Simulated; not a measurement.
# LuSi2Co2, a composed functional: a self-consistent calculation at fixed positions

Program: an electronic-structure code (development build), plane waves with its own PAW datasets. The cell is a known structure type with other elements put in, at an estimated volume. It was generated, and needn't be a real material.

## Input

Lengths are in Å, energies in eV and positions fractional. Keys for the starting density, mixing and convergence are left out.

```yaml
crystal:
  lattice:
    - [0.0, 4.082243, 0.0]
    - [4.082243, 0.0, 0.0]
    - [2.041122, 2.041122, -4.761842]
  atoms:
    - { symbol: Lu, position: [0.0, 0.0, 0.0] }
    - { symbol: Si, position: [0.375, 0.375, 0.25] }
    - { symbol: Si, position: [0.625, 0.625, 0.75] }
    - { symbol: Co, position: [0.75, 0.25, 0.5] }
    - { symbol: Co, position: [0.25, 0.75, 0.5] }
kpoints:
  mp_grid: { grid: [5, 5, 4], shift: [0.5, 0.5, 0.0] }
magnetization:
  spin_polarized: false
scf:
  occupations: { method: cold, width: 0.2846 }
  lower_state_search: "off"
hamiltonian:
  pseudopotentials: { kind: paw }
  xc: { exchange: r2scan, correlation: pbesol }
basis:
  ecutwfc: 500
```

## Result

- Free energy: -26312.3525 eV per cell, -5262.4705 eV per atom (its zero depends on the PAW datasets)
- Energy extrapolated to zero smearing: -26312.3466 eV per cell
- Valence electrons: 67
- k-points at the start of the run: 33
- Spin: not polarised

Electrons near each atom are the smooth valence density's integral over a sphere (radii in Å: Lu 1.40, Si 1.40, Co 1.39). The spheres may overlap, only waves up to 11 Å⁻¹ are summed, and the values aren't ionic charges.

| Atom | Electrons |
|---|---|
| Lu 1 | 22.77 |
| Si 2 | 3.67 |
| Si 3 | 3.67 |
| Co 4 | 16.86 |
| Co 5 | 16.86 |

Long-wave Fourier components of the smooth valence density, as its integral over the cell times exp(-iG·r), in electrons:

| h k l | d, Å | Re | Im |
|---|---|---|---|
| 0 0 1 | 4.762 | -9.00 | 0.00 |
| 0 1 0 | 3.752 | 16.6 | 0.00 |
| 1 0 0 | 3.752 | 16.6 | 0.00 |
| 0 1 1 | 3.752 | 16.6 | 0.00 |
| 1 0 1 | 3.752 | 16.6 | 0.00 |
| 1 1 1 | 2.887 | -6.15 | 0.00 |
| 1 -1 0 | 2.887 | -6.15 | 0.00 |
| 0 1 -1 | 2.506 | 16.0 | 0.00 |
| 1 0 -1 | 2.506 | 16.0 | 0.00 |
| 0 1 2 | 2.506 | 16.0 | 0.00 |
| 1 0 2 | 2.506 | 16.0 | 0.00 |
| 1 1 0 | 2.469 | 37.6 | 0.00 |
| 1 -1 1 | 2.469 | 37.6 | 0.00 |
| 1 -1 -1 | 2.469 | 37.6 | 0.00 |

This state isn't known to be the ground state.
